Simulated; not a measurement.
# SeLu, r2SCAN: a self-consistent calculation at fixed positions

Program: an electronic-structure code (development build), plane waves with its own PAW datasets. The cell is a known structure type with other elements put in, at an estimated volume. It was generated, and needn't be a real material.

## Input

Lengths are in Å, energies in eV and positions fractional. Keys for the starting density, mixing and convergence are left out.

```yaml
crystal:
  lattice:
    - [3.678608, 0.0, 0.0]
    - [0.0, 3.678608, 0.0]
    - [0.0, 0.0, 3.678608]
  atoms:
    - { symbol: Se, position: [0.5, 0.5, 0.5] }
    - { symbol: Lu, position: [0.0, 0.0, 0.0] }
kpoints:
  mp_grid: { grid: [5, 5, 5], shift: [0.0, 0.0, 0.0] }
magnetization:
  spin_polarized: false
scf:
  occupations: { method: fermi_dirac }
  lower_state_search: "off"
hamiltonian:
  pseudopotentials: { kind: paw }
  xc: r2scan
basis:
  ecutwfc: 500
```

## Result

- Free energy: -20224.4894 eV per cell, -10112.2447 eV per atom (its zero depends on the PAW datasets)
- Energy extrapolated to zero smearing: -20224.4593 eV per cell
- Valence electrons: 41
- k-points at the start of the run: 10
- Spin: not polarised

Electrons near each atom are the smooth valence density's integral over a sphere (radii in Å: Se 1.40, Lu 1.40). The spheres may overlap, only waves up to 11 Å⁻¹ are summed, and the values aren't ionic charges.

| Atom | Electrons |
|---|---|
| Se 1 | 15.06 |
| Lu 2 | 22.69 |

Long-wave Fourier components of the smooth valence density, as its integral over the cell times exp(-iG·r), in electrons:

| h k l | d, Å | Re | Im |
|---|---|---|---|
| 0 0 1 | 3.679 | 6.71 | 0.00 |
| 0 1 0 | 3.679 | 6.71 | 0.00 |
| 1 0 0 | 3.679 | 6.71 | 0.00 |
| 0 1 1 | 2.601 | 25.5 | 0.00 |
| 0 1 -1 | 2.601 | 25.5 | 0.00 |
| 1 0 1 | 2.601 | 25.5 | 0.00 |
| 1 0 -1 | 2.601 | 25.5 | 0.00 |
| 1 1 0 | 2.601 | 25.5 | 0.00 |
| 1 -1 0 | 2.601 | 25.5 | 0.00 |
| 1 1 1 | 2.124 | 5.16 | 0.00 |
| 1 1 -1 | 2.124 | 5.16 | 0.00 |
| 1 -1 1 | 2.124 | 5.16 | 0.00 |
| 1 -1 -1 | 2.124 | 5.16 | 0.00 |
| 0 0 2 | 1.839 | 18.6 | 0.00 |

This state isn't known to be the ground state.
